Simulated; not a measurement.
# FeO3Cs, r2SCANh: a self-consistent calculation at fixed positions

Program: an electronic-structure code (development build), plane waves with its own PAW datasets. The cell is a known structure type with other elements put in, then strained and with its atoms displaced. It was generated, and needn't be a real material.

## Input

Lengths are in Å, energies in eV and positions fractional. Keys for the starting density, mixing and convergence are left out.

```yaml
crystal:
  lattice:
    - [4.107349, -0.021623, -0.124158]
    - [-0.021623, 4.340802, -0.042941]
    - [-0.124158, -0.042941, 4.198251]
  atoms:
    - { symbol: Fe, position: [0.468436, 0.52307, 0.529423], spin: 4.0 }
    - { symbol: O, position: [0.475767, 0.585888, 0.007355] }
    - { symbol: O, position: [0.99297, 0.532588, 0.491431] }
    - { symbol: O, position: [0.550852, 0.015201, 0.596621] }
    - { symbol: Cs, position: [0.057585, 0.040063, 0.971642] }
kpoints:
  mp_grid: { grid: [3, 3, 3], shift: [0, 0, 0] }
magnetization:
  spin_polarized: true
scf:
  occupations: { method: fermi_dirac }
  lower_state_search: full
hamiltonian:
  pseudopotentials: { kind: paw }
  xc: r2scanh
basis:
  ecutwfc: 500
```

## Result

The hybrid ran on the mesh above. Its free energy and density were then corrected to a 5×4×4 mesh, by adding the change that an r2SCAN run showed between the two meshes.

- Free energy: -11871.9975 eV per cell, -2374.3995 eV per atom (its zero depends on the PAW datasets)
- Valence electrons: 43
- k-points at the start of the run: 14
- Spin: collinear
- Total spin moment of the cell: about 7.1 μB

Electrons near each atom are the smooth valence density's integral over a sphere (radii in Å: Fe 1.40, O 0.95, Cs 1.40). The spheres may overlap, only waves up to 11 Å⁻¹ are summed, and the values aren't ionic charges. The spin moments are the program's own, from other spheres that don't overlap.

| Atom | Electrons | Spin moment, μB |
|---|---|---|
| Fe 1 | 15.28 | 3.88 |
| O 2 | 5.49 | 0.86 |
| O 3 | 5.56 | 0.69 |
| O 4 | 5.45 | 0.95 |
| Cs 5 | 6.79 | 0.07 |

Long-wave Fourier components of the smooth valence density, as its integral over the cell times exp(-iG·r), in electrons:

| h k l | d, Å | Re | Im |
|---|---|---|---|
| 0 1 0 | 4.340 | -12.4 | 3.88 |
| 0 0 1 | 4.192 | -12.1 | 5.67 |
| 1 0 0 | 4.102 | -12.8 | -3.21 |
| 0 1 -1 | 3.047 | 10.6 | -2.04 |
| 1 0 -1 | 3.024 | 8.39 | 3.11 |
| 1 -1 0 | 2.998 | 8.24 | 6.18 |
| 0 1 1 | 2.985 | 10.9 | 0.71 |
| 1 1 0 | 2.965 | 9.07 | -0.27 |
| 1 0 1 | 2.848 | 7.30 | -4.57 |
| 1 1 -1 | 2.489 | 2.78 | -5.01 |
| 1 -1 -1 | 2.473 | 3.37 | -0.75 |
| 1 -1 1 | 2.405 | 1.00 | -0.73 |
| 1 1 1 | 2.357 | 0.60 | -4.29 |
| 0 2 0 | 2.170 | 17.2 | -7.83 |

This state isn't known to be the ground state. A hybrid can settle in a wrong state on a partly filled d or f shell, so these values are doubtful.
